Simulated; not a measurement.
# F2La5N6, r2SCAN: a self-consistent calculation at fixed positions

Program: an electronic-structure code (development build), plane waves with its own PAW datasets. The cell is a known structure type with other elements put in, at an estimated volume. It was generated, and needn't be a real material.

## Input

Lengths are in Å, energies in eV and positions fractional. Keys for the starting density, mixing and convergence are left out.

```yaml
crystal:
  lattice:
    - [0.0, 3.773319, 0.0]
    - [6.447754, -1.886659, 0.0]
    - [2.571842, 0.0, -8.948437]
  atoms:
    - { symbol: F, position: [0.9446, 0.8892, 0.5852] }
    - { symbol: F, position: [0.0554, 0.1108, 0.4148] }
    - { symbol: La, position: [0.37571, 0.75142, 0.3762] }
    - { symbol: La, position: [0.62429, 0.24858, 0.6238] }
    - { symbol: La, position: [0.31041, 0.62082, 0.81454] }
    - { symbol: La, position: [0.68959, 0.37918, 0.18546] }
    - { symbol: "N", position: [0.0262, 0.0524, 0.26] }
    - { symbol: "N", position: [0.9738, 0.9476, 0.74] }
    - { symbol: "N", position: [0.3442, 0.6884, 0.0783] }
    - { symbol: "N", position: [0.6558, 0.3116, 0.9217] }
    - { symbol: La, position: [0.0, 0.0, 0.0] }
    - { symbol: "N", position: [0.1725, 0.345, 0.4135] }
    - { symbol: "N", position: [0.8275, 0.655, 0.5865] }
kpoints:
  mp_grid: { grid: [5, 3, 2], shift: [0.0, 0.0, 0.5] }
magnetization:
  spin_polarized: false
scf:
  occupations: { method: fermi_dirac }
  lower_state_search: "off"
hamiltonian:
  pseudopotentials: { kind: paw }
  xc: r2scan
basis:
  ecutwfc: 500
```

## Result

- Free energy: -35253.2966 eV per cell, -2711.7920 eV per atom (its zero depends on the PAW datasets)
- Energy extrapolated to zero smearing: -35253.2339 eV per cell
- Valence electrons: 99
- k-points at the start of the run: 15
- Spin: not polarised

Electrons near each atom are the smooth valence density's integral over a sphere (radii in Å: F 0.96, La 1.40, N 1.02). The spheres may overlap, only waves up to 11 Å⁻¹ are summed, and the values aren't ionic charges.

| Atom | Electrons |
|---|---|
| F 1 | 6.86 |
| F 2 | 6.86 |
| La 3 | 8.21 |
| La 4 | 8.21 |
| La 5 | 8.17 |
| La 6 | 8.17 |
| N 7 | 4.79 |
| N 8 | 4.79 |
| N 9 | 4.68 |
| N 10 | 4.68 |
| La 11 | 8.21 |
| N 12 | 4.89 |
| N 13 | 4.89 |

Long-wave Fourier components of the smooth valence density, as its integral over the cell times exp(-iG·r), in electrons:

| h k l | d, Å | Re | Im |
|---|---|---|---|
| 0 0 1 | 8.948 | -8.24 | 0.00 |
| 0 1 0 | 6.197 | 6.30 | 0.00 |
| 0 1 1 | 5.917 | -10.2 | 0.00 |
| 0 1 -1 | 4.541 | 1.18 | 0.00 |
| 0 0 2 | 4.474 | 3.91 | 0.00 |
| 0 1 2 | 4.223 | 5.93 | 0.00 |
| 1 0 0 | 3.610 | 11.5 | 0.00 |
| 1 -1 0 | 3.610 | 11.5 | 0.00 |
| 1 0 1 | 3.445 | -14.2 | 0.00 |
| 1 -1 -1 | 3.445 | -14.2 | 0.00 |
| 1 0 -1 | 3.258 | -1.93 | 0.00 |
| 1 -1 1 | 3.258 | -1.93 | 0.00 |
| 0 1 -2 | 3.229 | -1.39 | 0.00 |
| 0 2 1 | 3.215 | 6.23 | 0.00 |

This state isn't known to be the ground state.
